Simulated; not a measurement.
# Tl2Mo2P2S10, PBE: a self-consistent calculation at fixed positions

Program: an electronic-structure code (development build), plane waves with its own PAW datasets. The cell is disordered. It was generated, and needn't be a real material.

## Input

Lengths are in Å, energies in eV and positions fractional. Keys for the starting density, mixing and convergence are left out.

```yaml
crystal:
  lattice:
    - [6.056978, -0.207189, -0.655925]
    - [0.806178, 8.239589, -0.930575]
    - [-1.587619, 1.153917, 8.202232]
  atoms:
    - { symbol: Tl, position: [0.227685, 0.007679, 0.246681] }
    - { symbol: Tl, position: [0.917023, 0.58138, 0.007044] }
    - { symbol: Mo, position: [0.50676, 0.33512, 0.694368] }
    - { symbol: Mo, position: [0.132133, 0.678975, 0.667463] }
    - { symbol: P, position: [0.429078, 0.581828, 0.035642] }
    - { symbol: P, position: [0.625908, 0.691962, 0.650533] }
    - { symbol: S, position: [0.828492, 0.957969, 0.846218] }
    - { symbol: S, position: [0.50741, 0.299223, 0.235319] }
    - { symbol: S, position: [0.227131, 0.507815, 0.360518] }
    - { symbol: S, position: [0.765726, 0.570439, 0.345607] }
    - { symbol: S, position: [0.809176, 0.227504, 0.051242] }
    - { symbol: S, position: [0.035915, 0.337268, 0.771817] }
    - { symbol: S, position: [0.365589, 0.987204, 0.625844] }
    - { symbol: S, position: [0.360306, 0.098302, 0.935081] }
    - { symbol: S, position: [0.958035, 0.24697, 0.4446] }
    - { symbol: S, position: [0.666085, 0.862647, 0.130382] }
kpoints:
  mp_grid: { grid: [3, 2, 3], shift: [0.0, 0.0, 0.5] }
magnetization:
  spin_polarized: false
scf:
  occupations: { method: fermi_dirac }
  lower_state_search: "off"
hamiltonian:
  pseudopotentials: { kind: paw }
  xc: pbe
basis:
  ecutwfc: 420
```

## Result

- Free energy: -43314.3005 eV per cell, -2707.1438 eV per atom (its zero depends on the PAW datasets)
- Energy extrapolated to zero smearing: -43313.9395 eV per cell
- Valence electrons: 124
- k-points at the start of the run: 10
- Spin: not polarised

Electrons near each atom are the smooth valence density's integral over a sphere (radii in Å: Tl 1.40, Mo 1.40, P 1.39, S 1.32). The spheres may overlap, only waves up to 11 Å⁻¹ are summed, and the values aren't ionic charges.

| Atom | Electrons |
|---|---|
| Tl 1 | 11.13 |
| Tl 2 | 11.16 |
| Mo 3 | 11.91 |
| Mo 4 | 11.94 |
| P 5 | 3.85 |
| P 6 | 3.90 |
| S 7 | 4.88 |
| S 8 | 4.91 |
| S 9 | 4.91 |
| S 10 | 4.90 |
| S 11 | 4.93 |
| S 12 | 4.93 |
| S 13 | 4.92 |
| S 14 | 4.87 |
| S 15 | 4.85 |
| S 16 | 4.91 |

Long-wave Fourier components of the smooth valence density, as its integral over the cell times exp(-iG·r), in electrons:

| h k l | d, Å | Re | Im |
|---|---|---|---|
| 0 1 0 | 8.304 | -11.2 | -3.09 |
| 0 0 1 | 8.051 | 5.66 | 7.55 |
| 0 1 1 | 5.875 | 1.85 | -6.82 |
| 1 0 0 | 5.803 | 2.09 | -6.22 |
| 0 1 -1 | 5.690 | 5.24 | 9.35 |
| 1 0 -1 | 5.558 | 2.42 | 14.3 |
| 1 1 0 | 4.948 | -5.98 | 2.62 |
| 1 1 -1 | 4.741 | 8.76 | -3.32 |
| 1 -1 0 | 4.586 | -6.81 | -19.7 |
| 1 -1 -1 | 4.505 | 0.84 | 4.35 |
| 1 0 1 | 4.157 | 4.18 | 10.7 |
| 0 2 0 | 4.152 | 3.96 | -8.13 |
| 0 0 2 | 4.025 | -13.2 | -13.0 |
| 1 0 -2 | 3.895 | 13.5 | 4.13 |

This state isn't known to be the ground state.
